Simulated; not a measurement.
# O6Sc2Pt2, PBEsol: a self-consistent calculation at fixed positions

Program: an electronic-structure code (development build), plane waves with its own PAW datasets. The cell is a known structure type with other elements put in, at an estimated volume, with no exact symmetry. It was generated, and needn't be a real material.

## Input

Lengths are in Å, energies in eV and positions fractional. Keys for the starting density, mixing and convergence are left out.

```yaml
crystal:
  lattice:
    - [3.07892077, -0.0318287, -0.02379465]
    - [1.5899678, -4.84703457, -0.00241733]
    - [0.05596643, 0.01405216, -7.15606029]
  atoms:
    - { symbol: O, position: [0.930927, 0.196751, 0.729303] }
    - { symbol: O, position: [0.08973, 0.866311, 0.23682] }
    - { symbol: Sc, position: [0.216131, 0.489956, 0.7471] }
    - { symbol: Sc, position: [0.741948, 0.491251, 0.254952] }
    - { symbol: O, position: [0.634603, 0.741876, 0.951854] }
    - { symbol: O, position: [0.336349, 0.251519, 0.458482] }
    - { symbol: O, position: [0.350374, 0.244076, 0.05414] }
    - { symbol: O, position: [0.679863, 0.753047, 0.54209] }
    - { symbol: Pt, position: [0.974253, 0.984018, 0.00016] }
    - { symbol: Pt, position: [0.971645, 0.011229, 0.503535] }
kpoints:
  mp_grid: { grid: [6, 4, 3], shift: [0.5, 0.5, 0.5] }
magnetization:
  spin_polarized: false
scf:
  occupations: { method: fermi_dirac, width: 0.0102 }
  lower_state_search: "off"
hamiltonian:
  pseudopotentials: { kind: paw }
  xc: pbesol
basis:
  ecutwfc: 420
```

## Result

- Free energy: -32353.7452 eV per cell, -3235.3745 eV per atom (its zero depends on the PAW datasets)
- Energy extrapolated to zero smearing: -32353.7438 eV per cell
- Valence electrons: 94
- k-points at the start of the run: 36
- Spin: not polarised

Electrons near each atom are the smooth valence density's integral over a sphere (radii in Å: O 0.95, Sc 1.40, Pt 1.40). The spheres may overlap, only waves up to 11 Å⁻¹ are summed, and the values aren't ionic charges.

| Atom | Electrons |
|---|---|
| O 1 | 5.83 |
| O 2 | 5.83 |
| Sc 3 | 9.81 |
| Sc 4 | 9.49 |
| O 5 | 5.76 |
| O 6 | 5.78 |
| O 7 | 5.70 |
| O 8 | 5.77 |
| Pt 9 | 18.00 |
| Pt 10 | 18.18 |

Long-wave Fourier components of the smooth valence density, as its integral over the cell times exp(-iG·r), in electrons:

| h k l | d, Å | Re | Im |
|---|---|---|---|
| 0 0 1 | 7.155 | -0.95 | 0.14 |
| 0 1 0 | 4.830 | 17.2 | -1.64 |
| 0 1 -1 | 4.011 | -2.52 | 4.83 |
| 0 1 1 | 3.996 | 3.10 | 1.68 |
| 0 0 2 | 3.578 | 16.9 | -2.74 |
| 1 1 0 | 2.951 | 12.3 | 1.58 |
| 1 0 0 | 2.915 | 19.7 | 3.06 |
| 0 1 -2 | 2.881 | 29.7 | 3.69 |
| 0 1 2 | 2.869 | 26.9 | 0.24 |
| 1 1 1 | 2.741 | -3.85 | -1.93 |
| 1 0 1 | 2.715 | 2.08 | 1.06 |
| 1 1 -1 | 2.715 | 5.21 | 3.87 |
| 1 0 -1 | 2.685 | -4.69 | -3.07 |
| 0 2 0 | 2.415 | 8.56 | 2.70 |

This state isn't known to be the ground state.
